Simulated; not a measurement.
# Au2Re2Ca2, r2SCAN: a self-consistent calculation at fixed positions

Program: an electronic-structure code (development build), plane waves with its own PAW datasets. The cell is a known structure type with other elements put in, at an estimated volume. It was generated, and needn't be a real material.

## Input

Lengths are in Å, energies in eV and positions fractional. Keys for the starting density, mixing and convergence are left out.

```yaml
crystal:
  lattice:
    - [-2.135035, 3.365978, 3.686321]
    - [4.27007, 0.0, 0.0]
    - [2.135035, 3.365978, -3.686321]
  atoms:
    - { symbol: Au, position: [0.89909, 0.68259, 0.53391] }
    - { symbol: Au, position: [0.46609, 0.68259, 0.10091] }
    - { symbol: Re, position: [0.3206, 0.013, 0.2946] }
    - { symbol: Re, position: [0.7054, 0.013, 0.6794] }
    - { symbol: Ca, position: [0.3058, 0.3058, 0.6942] }
    - { symbol: Ca, position: [0.8876, 0.3876, 0.1124] }
kpoints:
  mp_grid: { grid: [4, 5, 4], shift: [0.0, 0.0, 0.0] }
magnetization:
  spin_polarized: false
scf:
  occupations: { method: gaussian, width: 0.0179 }
  lower_state_search: "off"
hamiltonian:
  pseudopotentials: { kind: paw }
  xc: r2scan
basis:
  ecutwfc: 500
```

## Result

- Free energy: -51728.8455 eV per cell, -8621.4742 eV per atom (its zero depends on the PAW datasets)
- Energy extrapolated to zero smearing: -51728.8453 eV per cell
- Valence electrons: 88
- k-points at the start of the run: 27
- Spin: not polarised

Electrons near each atom are the smooth valence density's integral over a sphere (radii in Å: Au 1.40, Re 1.40, Ca 1.40). The spheres may overlap, only waves up to 11 Å⁻¹ are summed, and the values aren't ionic charges.

| Atom | Electrons |
|---|---|
| Au 1 | 18.37 |
| Au 2 | 18.37 |
| Re 3 | 13.96 |
| Re 4 | 13.96 |
| Ca 5 | 8.81 |
| Ca 6 | 8.74 |

Long-wave Fourier components of the smooth valence density, as its integral over the cell times exp(-iG·r), in electrons:

| h k l | d, Å | Re | Im |
|---|---|---|---|
| 0 0 1 | 4.971 | -7.88 | -4.41 |
| 1 0 0 | 4.971 | -7.88 | 4.41 |
| 0 1 0 | 3.695 | 1.40 | 12.7 |
| 1 -1 -1 | 3.695 | 1.40 | 12.7 |
| 1 0 -1 | 3.686 | -2.42 | -12.9 |
| 0 1 1 | 3.606 | -1.38 | 0.00 |
| 1 -1 0 | 3.606 | -1.38 | 0.00 |
| 1 0 1 | 3.366 | -24.9 | 0.00 |
| 0 1 -1 | 2.578 | -12.1 | -3.97 |
| 1 1 0 | 2.578 | -12.1 | -3.97 |
| 1 -1 -2 | 2.578 | -12.1 | -3.97 |
| 2 -1 -1 | 2.578 | -12.1 | -3.97 |
| 0 1 2 | 2.488 | -7.65 | 22.7 |
| 1 1 1 | 2.488 | -7.65 | -22.7 |

This state isn't known to be the ground state.
